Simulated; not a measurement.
# Rh2BiPb, PBE: a self-consistent calculation at fixed positions

Program: an electronic-structure code (development build), plane waves with its own PAW datasets. The cell is a known structure type with other elements put in, then strained and with its atoms displaced. It was generated, and needn't be a real material.

## Input

Lengths are in Å, energies in eV and positions fractional. Keys for the starting density, mixing and convergence are left out.

```yaml
crystal:
  lattice:
    - [-0.002951, 3.400873, 3.422463]
    - [3.401668, -0.001558, 3.42107]
    - [3.421196, 3.419008, -0.021086]
  atoms:
    - { symbol: Rh, position: [0.249063, 0.25898, 0.244636] }
    - { symbol: Rh, position: [0.75181, 0.75383, 0.748585] }
    - { symbol: Bi, position: [0.504787, 0.484213, 0.511662] }
    - { symbol: Pb, position: [0.008174, 0.995449, 0.989796] }
kpoints:
  mp_grid: { grid: [5, 5, 5], shift: [0.0, 0.0, 0.0] }
magnetization:
  spin_polarized: false
scf:
  occupations: { method: fermi_dirac }
  lower_state_search: "off"
hamiltonian:
  pseudopotentials: { kind: paw }
  xc: pbe
basis:
  ecutwfc: 420
```

## Result

- Free energy: -37108.3181 eV per cell, -9277.0795 eV per atom (its zero depends on the PAW datasets)
- Energy extrapolated to zero smearing: -37108.2590 eV per cell
- Valence electrons: 63
- k-points at the start of the run: 63
- Spin: not polarised

Electrons near each atom are the smooth valence density's integral over a sphere (radii in Å: Rh 1.40, Bi 1.40, Pb 1.40). The spheres may overlap, only waves up to 11 Å⁻¹ are summed, and the values aren't ionic charges.

| Atom | Electrons |
|---|---|
| Rh 1 | 16.12 |
| Rh 2 | 16.12 |
| Bi 3 | 12.85 |
| Pb 4 | 12.09 |

Long-wave Fourier components of the smooth valence density, as its integral over the cell times exp(-iG·r), in electrons:

| h k l | d, Å | Re | Im |
|---|---|---|---|
| 0 0 1 | 3.970 | -0.25 | 1.35 |
| 1 0 0 | 3.942 | -0.36 | -0.18 |
| 0 1 0 | 3.940 | -0.94 | -0.70 |
| 1 1 1 | 3.938 | -0.71 | 0.43 |
| 1 1 0 | 3.432 | -6.33 | 1.46 |
| 0 1 1 | 3.413 | -6.36 | 1.47 |
| 1 0 1 | 3.411 | -6.36 | -1.26 |
| 1 0 -1 | 2.428 | 29.1 | -0.82 |
| 0 1 -1 | 2.426 | 29.0 | -0.26 |
| 1 1 2 | 2.418 | 29.0 | 0.13 |
| 2 1 1 | 2.412 | 28.9 | -0.68 |
| 1 2 1 | 2.412 | 28.9 | -0.12 |
| 1 -1 0 | 2.407 | 28.8 | -0.56 |
| 1 1 -1 | 2.075 | -0.39 | -1.04 |

This state isn't known to be the ground state.
